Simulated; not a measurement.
# Fe6P3, a composed functional: a self-consistent calculation at fixed positions

Program: an electronic-structure code (development build), plane waves with its own PAW datasets. The cell matches entry 9012615 of the Crystallography Open Database, at 0.971 times its volume per atom.

## Input

Lengths are in Å, energies in eV and positions fractional. Keys for the starting density, mixing and convergence are left out.

```yaml
crystal:
  lattice:
    - [5.81023466, 0.0, 0.0]
    - [-2.90511733, 5.03181372, 0.0]
    - [0.0, 0.0, 3.42395901]
  atoms:
    - { symbol: Fe, position: [0.255, 0.0, 0.0] }
    - { symbol: Fe, position: [0.745, 0.745, 0.0] }
    - { symbol: Fe, position: [0.0, 0.255, 0.0] }
    - { symbol: Fe, position: [0.596, 0.0, 0.5] }
    - { symbol: Fe, position: [0.404, 0.404, 0.5] }
    - { symbol: Fe, position: [0.0, 0.596, 0.5] }
    - { symbol: P, position: [0.33333, 0.66667, 0.0] }
    - { symbol: P, position: [0.66667, 0.33333, 0.0] }
    - { symbol: P, position: [0.0, 0.0, 0.5] }
kpoints:
  mp_grid: { grid: [4, 4, 5], shift: [0.0, 0.0, 0.5] }
magnetization:
  spin_polarized: false
scf:
  occupations: { method: fermi_dirac }
  lower_state_search: "off"
hamiltonian:
  pseudopotentials: { kind: paw }
  xc: { exchange: rpw86, correlation: lyp }
basis:
  ecutwfc: 420
```

## Result

- Free energy: -29346.6970 eV per cell, -3260.7441 eV per atom (its zero depends on the PAW datasets)
- Energy extrapolated to zero smearing: -29346.4771 eV per cell
- Valence electrons: 111
- k-points at the start of the run: 12
- Spin: not polarised

Electrons near each atom are the smooth valence density's integral over a sphere (radii in Å: Fe 1.40, P 1.39). The spheres may overlap, only waves up to 11 Å⁻¹ are summed, and the values aren't ionic charges.

| Atom | Electrons |
|---|---|
| Fe 1 | 16.59 |
| Fe 2 | 16.59 |
| Fe 3 | 16.59 |
| Fe 4 | 16.02 |
| Fe 5 | 16.02 |
| Fe 6 | 16.02 |
| P 7 | 5.39 |
| P 8 | 5.39 |
| P 9 | 5.63 |

Long-wave Fourier components of the smooth valence density, as its integral over the cell times exp(-iG·r), in electrons:

| h k l | d, Å | Re | Im |
|---|---|---|---|
| 0 1 0 | 5.032 | 4.10 | 0.00 |
| 1 0 0 | 5.032 | 4.10 | 0.00 |
| 1 -1 0 | 5.032 | 4.10 | 0.00 |
| 0 0 1 | 3.424 | 2.40 | 0.00 |
| 1 1 0 | 2.905 | -21.6 | 0.04 |
| 1 -2 0 | 2.905 | -21.6 | 0.04 |
| 2 -1 0 | 2.905 | -21.6 | -0.04 |
| 0 1 1 | 2.831 | 14.4 | 0.00 |
| 0 1 -1 | 2.831 | 14.4 | 0.00 |
| 1 0 1 | 2.831 | 14.4 | 0.00 |
| 1 0 -1 | 2.831 | 14.4 | 0.00 |
| 1 -1 1 | 2.831 | 14.4 | 0.00 |
| 1 -1 -1 | 2.831 | 14.4 | 0.00 |
| 0 2 0 | 2.516 | 7.30 | 0.00 |

This state isn't known to be the ground state.
